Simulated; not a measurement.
# Ag2Ce2, PBE +U: a self-consistent calculation at fixed positions

Program: an electronic-structure code (development build), plane waves with its own PAW datasets. The cell matches entry 1509185 of the Crystallography Open Database, at 1.011 times its volume per atom.

## Input

Lengths are in Å, energies in eV and positions fractional. Keys for the starting density, mixing and convergence are left out.

```yaml
crystal:
  lattice:
    - [7.62731735, 0.0, 0.0]
    - [0.0, 3.81365867, 0.0]
    - [0.0, 0.0, 3.81365867]
  atoms:
    - { symbol: Ag, position: [0.0, 0.0, 0.0] }
    - { symbol: Ag, position: [0.5, 0.0, 0.0] }
    - { symbol: Ce, position: [0.25, 0.5, 0.5], spin: 1.0 }
    - { symbol: Ce, position: [0.75, 0.5, 0.5], spin: 1.0 }
kpoints:
  mp_grid: { grid: [3, 5, 5], shift: [0.5, 0.5, 0.5] }
magnetization:
  spin_polarized: true
scf:
  occupations: { method: fermi_dirac }
hamiltonian:
  pseudopotentials: { kind: paw }
  xc: pbe
  hubbard: { projectors: atomic, sites: [{ species: Ce, l: f, u_eff: 4.97 }] }
basis:
  ecutwfc: 420
```

## Result

- Free energy: -28331.7537 eV per cell, -7082.9384 eV per atom (its zero depends on the PAW datasets)
- Energy extrapolated to zero smearing: -28331.6809 eV per cell
- Valence electrons: 62
- k-points at the start of the run: 38 (the crystal's symmetry wasn't imposed)
- Spin: collinear
- Total spin moment of the cell: about 2.9 μB

Electrons near each atom are the smooth valence density's integral over a sphere (radii in Å: Ag 1.40, Ce 1.40). The spheres may overlap, only waves up to 11 Å⁻¹ are summed, and the values aren't ionic charges. The spin moments are the program's own, from other spheres that don't overlap.

| Atom | Electrons | Spin moment, μB |
|---|---|---|
| Ag 1 | 18.06 | 0.04 |
| Ag 2 | 18.06 | 0.04 |
| Ce 3 | 9.26 | 1.18 |
| Ce 4 | 9.26 | 1.18 |

Long-wave Fourier components of the smooth valence density, as its integral over the cell times exp(-iG·r), in electrons:

| h k l | d, Å | Re | Im |
|---|---|---|---|
| 2 0 0 | 3.814 | 16.6 | 0.00 |
| 0 0 1 | 3.814 | 16.6 | 0.00 |
| 0 1 0 | 3.814 | 16.6 | 0.00 |
| 2 0 1 | 2.697 | 30.6 | 0.00 |
| 2 0 -1 | 2.697 | 30.6 | 0.00 |
| 2 1 0 | 2.697 | 30.6 | 0.00 |
| 2 -1 0 | 2.697 | 30.6 | 0.00 |
| 0 1 1 | 2.697 | 30.6 | 0.00 |
| 0 1 -1 | 2.697 | 30.6 | 0.00 |
| 2 1 1 | 2.202 | 14.1 | 0.00 |
| 2 1 -1 | 2.202 | 14.2 | 0.00 |
| 2 -1 1 | 2.202 | 14.2 | 0.00 |
| 2 -1 -1 | 2.202 | 14.2 | 0.00 |
| 4 0 0 | 1.907 | 18.1 | 0.00 |

This state isn't known to be the ground state. An open f shell has many self-consistent states, and a run often ends in a higher one.
